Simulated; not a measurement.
# SnTaI3, revPBE: a self-consistent calculation at fixed positions

Program: an electronic-structure code (development build), plane waves with its own PAW datasets. The cell is a known structure type with other elements put in, at an estimated volume. It was generated, and needn't be a real material.

## Input

Lengths are in Å, energies in eV and positions fractional. Keys for the starting density, mixing and convergence are left out.

```yaml
crystal:
  lattice:
    - [5.315483, 0.0, 0.0]
    - [0.0, 5.315483, 0.0]
    - [0.0, 0.0, 5.315483]
  atoms:
    - { symbol: Sn, position: [0.0, 0.0, 0.0] }
    - { symbol: Ta, position: [0.5, 0.5, 0.5] }
    - { symbol: I, position: [0.0, 0.5, 0.5] }
    - { symbol: I, position: [0.5, 0.0, 0.5] }
    - { symbol: I, position: [0.5, 0.5, 0.0] }
kpoints:
  mp_grid: { grid: [4, 4, 4], shift: [0.5, 0.5, 0.5] }
magnetization:
  spin_polarized: false
scf:
  occupations: { method: fermi_dirac }
  lower_state_search: "off"
hamiltonian:
  pseudopotentials: { kind: paw }
  xc: revpbe
basis:
  ecutwfc: 420
```

## Result

- Free energy: -38526.7497 eV per cell, -7705.3499 eV per atom (its zero depends on the PAW datasets)
- Energy extrapolated to zero smearing: -38526.6326 eV per cell
- Valence electrons: 78
- k-points at the start of the run: 4
- Spin: not polarised

Electrons near each atom are the smooth valence density's integral over a sphere (radii in Å: Sn 1.40, Ta 1.40, I 1.40). The spheres may overlap, only waves up to 11 Å⁻¹ are summed, and the values aren't ionic charges.

| Atom | Electrons |
|---|---|
| Sn 1 | 11.94 |
| Ta 2 | 11.45 |
| I 3 | 15.21 |
| I 4 | 15.21 |
| I 5 | 15.21 |

Long-wave Fourier components of the smooth valence density, as its integral over the cell times exp(-iG·r), in electrons:

| h k l | d, Å | Re | Im |
|---|---|---|---|
| 0 0 1 | 5.316 | -12.8 | 0.00 |
| 0 1 0 | 5.316 | -12.8 | 0.00 |
| 1 0 0 | 5.316 | -12.8 | 0.00 |
| 0 1 1 | 3.759 | 5.81 | 0.00 |
| 0 1 -1 | 3.759 | 5.81 | 0.00 |
| 1 0 1 | 3.759 | 5.81 | 0.00 |
| 1 0 -1 | 3.759 | 5.81 | 0.00 |
| 1 1 0 | 3.759 | 5.81 | 0.00 |
| 1 -1 0 | 3.759 | 5.81 | 0.00 |
| 1 1 1 | 3.069 | 32.3 | 0.00 |
| 1 1 -1 | 3.069 | 32.3 | 0.00 |
| 1 -1 1 | 3.069 | 32.3 | 0.00 |
| 1 -1 -1 | 3.069 | 32.3 | 0.00 |
| 0 0 2 | 2.658 | 39.9 | 0.00 |

This state isn't known to be the ground state.
